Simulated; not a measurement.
# S2Ir2Cu2, revPBE: a self-consistent calculation at fixed positions

Program: an electronic-structure code (development build), plane waves with its own PAW datasets. The cell is a known structure type with other elements put in, at an estimated volume. It was generated, and needn't be a real material.

## Input

Lengths are in Å, energies in eV and positions fractional. Keys for the starting density, mixing and convergence are left out.

```yaml
crystal:
  lattice:
    - [1.930562, 3.166882, 0.0]
    - [1.930562, -3.166882, 0.0]
    - [0.0, 0.0, -7.598615]
  atoms:
    - { symbol: S, position: [0.8, 0.2, 0.75] }
    - { symbol: S, position: [0.2, 0.8, 0.25] }
    - { symbol: Ir, position: [0.0, 0.0, 0.0] }
    - { symbol: Ir, position: [0.0, 0.0, 0.5] }
    - { symbol: Cu, position: [0.46, 0.54, 0.75] }
    - { symbol: Cu, position: [0.54, 0.46, 0.25] }
kpoints:
  mp_grid: { grid: [6, 6, 3], shift: [0.0, 0.0, 0.0] }
magnetization:
  spin_polarized: false
scf:
  occupations: { method: fermi_dirac, width: 0.0341 }
  lower_state_search: "off"
hamiltonian:
  pseudopotentials: { kind: paw }
  xc: revpbe
basis:
  ecutwfc: 420
```

## Result

- Free energy: -38952.8344 eV per cell, -6492.1391 eV per atom (its zero depends on the PAW datasets)
- Energy extrapolated to zero smearing: -38952.8252 eV per cell
- Valence electrons: 84
- k-points at the start of the run: 26
- Spin: not polarised

Electrons near each atom are the smooth valence density's integral over a sphere (radii in Å: S 1.32, Ir 1.40, Cu 1.40). The spheres may overlap, only waves up to 11 Å⁻¹ are summed, and the values aren't ionic charges.

| Atom | Electrons |
|---|---|
| S 1 | 5.93 |
| S 2 | 5.93 |
| Ir 3 | 15.96 |
| Ir 4 | 15.96 |
| Cu 5 | 19.17 |
| Cu 6 | 19.17 |

Long-wave Fourier components of the smooth valence density, as its integral over the cell times exp(-iG·r), in electrons:

| h k l | d, Å | Re | Im |
|---|---|---|---|
| 0 0 2 | 3.799 | -14.6 | 0.00 |
| 0 1 0 | 3.297 | -5.79 | 0.00 |
| 1 0 0 | 3.297 | -5.79 | 0.00 |
| 1 -1 0 | 3.167 | 42.4 | 0.00 |
| 0 1 1 | 3.024 | -2.30 | 0.00 |
| 0 1 -1 | 3.024 | 2.30 | 0.00 |
| 1 0 1 | 3.024 | 2.30 | 0.00 |
| 1 0 -1 | 3.024 | -2.30 | 0.00 |
| 1 -1 1 | 2.923 | -16.6 | 0.00 |
| 1 -1 -1 | 2.923 | 16.6 | 0.00 |
| 0 1 2 | 2.490 | 40.6 | 0.00 |
| 0 1 -2 | 2.490 | 40.6 | 0.00 |
| 1 0 2 | 2.490 | 40.6 | 0.00 |
| 1 0 -2 | 2.490 | 40.6 | 0.00 |

This state isn't known to be the ground state.
